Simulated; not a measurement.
# LaBAlRu2, LDA with spin-orbit coupling: a self-consistent calculation at fixed positions

Program: an electronic-structure code (development build), plane waves with its own PAW datasets. The cell is a crystal's, with a point defect. It was generated, and needn't be a real material.

## Input

Lengths are in Å, energies in eV and positions fractional. Keys for the starting density, mixing and convergence are left out.

```yaml
crystal:
  lattice:
    - [4.125017, 0.023235, 0.053499]
    - [0.023235, 4.126986, 0.067195]
    - [0.071933, 0.090349, 5.833452]
  atoms:
    - { symbol: La, position: [0.978008, 0.017281, 0.490538] }
    - { symbol: B, position: [0.00741, 0.985179, 0.988959] }
    - { symbol: Al, position: [0.518019, 0.49153, 0.246283] }
    - { symbol: Ru, position: [0.969257, 0.46688, 0.005822], spin: 2, spin_axis: [0.01233, 0.01549, 0.9998] }
    - { symbol: Ru, position: [0.498044, 0.982771, 0.997597], spin: 2, spin_axis: [0.01233, 0.01549, 0.9998] }
kpoints:
  mp_grid: { grid: [5, 4, 3], shift: [0.0, 0.0, 0.0] }
magnetization:
  noncollinear: true
  spin_orbit: true
scf:
  occupations: { method: gaussian, width: 0.0457 }
hamiltonian:
  pseudopotentials: { kind: paw_fr }
  xc: lda
basis:
  ecutwfc: 420
```

## Result

- Free energy: -18263.5242 eV per cell, -3652.7048 eV per atom (its zero depends on the PAW datasets)
- Energy extrapolated to zero smearing: -18263.5224 eV per cell
- Valence electrons: 49
- k-points at the start of the run: 60
- Spin: spinor wavefunctions, with every site's spin moment under 0.01 μB

Electrons near each atom are the smooth valence density's integral over a sphere (radii in Å: La 1.40, B 1.15, Al 1.40, Ru 1.40). The spheres may overlap, only waves up to 11 Å⁻¹ are summed, and the values aren't ionic charges.

| Atom | Electrons |
|---|---|
| La 1 | 8.16 |
| B 2 | 3.28 |
| Al 3 | 2.52 |
| Ru 4 | 15.40 |
| Ru 5 | 15.35 |

Long-wave Fourier components of the smooth valence density, as its integral over the cell times exp(-iG·r), in electrons:

| h k l | d, Å | Re | Im |
|---|---|---|---|
| 0 0 1 | 5.830 | 22.3 | -2.62 |
| 0 1 0 | 4.125 | 6.91 | -1.77 |
| 1 0 0 | 4.124 | 6.49 | 3.09 |
| 0 1 1 | 3.419 | -3.26 | 0.77 |
| 1 0 1 | 3.407 | -3.12 | 1.23 |
| 1 0 -1 | 3.328 | -3.50 | 1.19 |
| 0 1 -1 | 3.318 | -2.70 | -1.46 |
| 1 1 0 | 2.932 | -12.3 | -4.77 |
| 0 0 2 | 2.915 | 23.1 | 0.11 |
| 1 -1 0 | 2.901 | -13.2 | 1.69 |
| 1 1 1 | 2.663 | -18.6 | -4.53 |
| 1 -1 -1 | 2.602 | -18.5 | 0.00 |
| 1 -1 1 | 2.592 | -18.4 | 0.09 |
| 1 1 -1 | 2.578 | -17.5 | -4.32 |

This state isn't known to be the ground state.
